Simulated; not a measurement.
# Ge2ThRu2, HSE06: a self-consistent calculation at fixed positions

Program: an electronic-structure code (development build), plane waves with its own PAW datasets. The cell matches entry 1539361 of the Crystallography Open Database, at 1.002 times its volume per atom.

## Input

Lengths are in Å, energies in eV and positions fractional. Keys for the starting density, mixing and convergence are left out.

```yaml
crystal:
  lattice:
    - [0.0, 4.266079, 0.0]
    - [4.266079, 0.0, 0.0]
    - [2.133039, 2.133039, -4.973424]
  atoms:
    - { symbol: Ge, position: [0.375, 0.375, 0.25] }
    - { symbol: Ge, position: [0.625, 0.625, 0.75] }
    - { symbol: Th, position: [0.0, 0.0, 0.0] }
    - { symbol: Ru, position: [0.75, 0.25, 0.5] }
    - { symbol: Ru, position: [0.25, 0.75, 0.5] }
kpoints:
  mp_grid: { grid: [3, 3, 2], shift: [0, 0, 0] }
magnetization:
  spin_polarized: false
scf:
  occupations: { method: methfessel_paxton, width: 0.0316 }
hamiltonian:
  pseudopotentials: { kind: paw }
  xc: hse06
basis:
  ecutwfc: 420
```

## Result

The hybrid ran on the mesh above. Its free energy and density were then corrected to a 5×5×4 mesh, by adding the change that a PBE run showed between the two meshes.

- Free energy: -33592.5407 eV per cell, -6718.5081 eV per atom (its zero depends on the PAW datasets)
- Valence electrons: 72
- k-points at the start of the run: 8
- Spin: not polarised

Electrons near each atom are the smooth valence density's integral over a sphere (radii in Å: Ge 1.40, Th 1.40, Ru 1.40). The spheres may overlap, only waves up to 11 Å⁻¹ are summed, and the values aren't ionic charges.

| Atom | Electrons |
|---|---|
| Ge 1 | 13.49 |
| Ge 2 | 13.49 |
| Th 3 | 8.40 |
| Ru 4 | 15.42 |
| Ru 5 | 15.42 |

Long-wave Fourier components of the smooth valence density, as its integral over the cell times exp(-iG·r), in electrons:

| h k l | d, Å | Re | Im |
|---|---|---|---|
| 0 0 1 | 4.973 | -18.9 | 0.00 |
| 0 1 0 | 3.921 | -9.72 | 0.00 |
| 0 1 1 | 3.921 | -9.73 | 0.00 |
| 1 0 0 | 3.921 | -9.72 | 0.00 |
| 1 0 1 | 3.921 | -9.73 | 0.00 |
| 1 1 1 | 3.017 | 3.63 | 0.00 |
| 1 -1 0 | 3.017 | 3.63 | 0.00 |
| 0 1 2 | 2.618 | 15.3 | 0.00 |
| 0 1 -1 | 2.618 | 15.3 | 0.00 |
| 1 0 2 | 2.618 | 15.3 | 0.00 |
| 1 0 -1 | 2.618 | 15.3 | 0.00 |
| 1 1 0 | 2.579 | 19.1 | 0.00 |
| 1 1 2 | 2.579 | 19.1 | 0.00 |
| 1 -1 1 | 2.579 | 19.1 | 0.00 |

This state isn't known to be the ground state.
